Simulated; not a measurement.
# Nb2I4S4, r2SCAN +U: a self-consistent calculation at fixed positions

Program: an electronic-structure code (development build), plane waves with its own PAW datasets. The cell is a known structure type with other elements put in, then strained and with its atoms displaced. It was generated, and needn't be a real material.

## Input

Lengths are in Å, energies in eV and positions fractional. Keys for the starting density, mixing and convergence are left out.

```yaml
crystal:
  lattice:
    - [6.729186, -0.01656, -0.04666]
    - [3.379106, -6.036683, 0.109543]
    - [2.705295, 0.143103, -6.726168]
  atoms:
    - { symbol: Nb, position: [0.10859, 0.738855, 0.006781] }
    - { symbol: Nb, position: [0.903902, 0.256877, 0.006273] }
    - { symbol: I, position: [0.982393, 0.544502, 0.766165] }
    - { symbol: I, position: [0.415243, 0.606863, 0.282694] }
    - { symbol: I, position: [0.995136, 0.438198, 0.252817] }
    - { symbol: I, position: [0.616631, 0.37845, 0.74113] }
    - { symbol: S, position: [0.83301, 0.0234, 0.378069] }
    - { symbol: S, position: [0.089245, 0.061001, 0.642455] }
    - { symbol: S, position: [0.659343, 0.00107, 0.092016] }
    - { symbol: S, position: [0.330685, 0.026068, 0.916846] }
kpoints:
  mp_grid: { grid: [4, 3, 3], shift: [0.5, 0.0, 0.0] }
magnetization:
  spin_polarized: false
scf:
  occupations: { method: fermi_dirac }
  lower_state_search: "off"
hamiltonian:
  pseudopotentials: { kind: paw }
  xc: r2scan
  hubbard:
    projectors: all-electron-ortho-atomic
    sites: [{ species: Nb, l: d, u_eff: 1.19 }]
basis:
  ecutwfc: 500
```

## Result

- Free energy: -42860.7066 eV per cell, -4286.0707 eV per atom (its zero depends on the PAW datasets)
- Energy extrapolated to zero smearing: -42860.6174 eV per cell
- Valence electrons: 118
- k-points at the start of the run: 18
- Spin: not polarised

Electrons near each atom are the smooth valence density's integral over a sphere (radii in Å: Nb 1.40, I 1.40, S 1.32). The spheres may overlap, only waves up to 11 Å⁻¹ are summed, and the values aren't ionic charges.

| Atom | Electrons |
|---|---|
| Nb 1 | 10.95 |
| Nb 2 | 11.27 |
| I 3 | 15.21 |
| I 4 | 15.07 |
| I 5 | 15.18 |
| I 6 | 15.09 |
| S 7 | 4.99 |
| S 8 | 5.09 |
| S 9 | 5.10 |
| S 10 | 5.21 |

Eigenvalues of the Hubbard occupation matrices (for one spin):

- Nb 1 4d: 0.30 0.36 0.38 0.41 0.47
- Nb 2 4d: 0.35 0.37 0.40 0.42 0.46

Long-wave Fourier components of the smooth valence density, as the integral over the cell of the density times exp(-iG·r), in electrons:

| h k l | d, Å | Re | Im |
|---|---|---|---|
| 0 0 1 | 6.702 | 21.2 | -0.54 |
| 0 1 0 | 6.024 | -31.6 | -5.89 |
| 1 1 0 | 5.579 | 12.9 | -5.11 |
| 1 0 0 | 5.483 | 23.3 | 5.01 |
| 1 0 1 | 5.255 | 3.64 | 1.22 |
| 1 1 1 | 5.179 | -2.87 | -0.80 |
| 0 1 -1 | 4.582 | -7.61 | -0.19 |
| 0 1 1 | 4.385 | 11.6 | 0.21 |
| 1 1 -1 | 3.740 | 0.41 | 1.03 |
| 1 0 -1 | 3.655 | 18.7 | -2.52 |
| 1 0 2 | 3.457 | 8.48 | -6.21 |
| 1 2 0 | 3.408 | -11.6 | 3.12 |
| 1 1 2 | 3.391 | 6.11 | 3.91 |
| 0 0 2 | 3.351 | -25.9 | 4.53 |

This state isn't known to be the ground state.
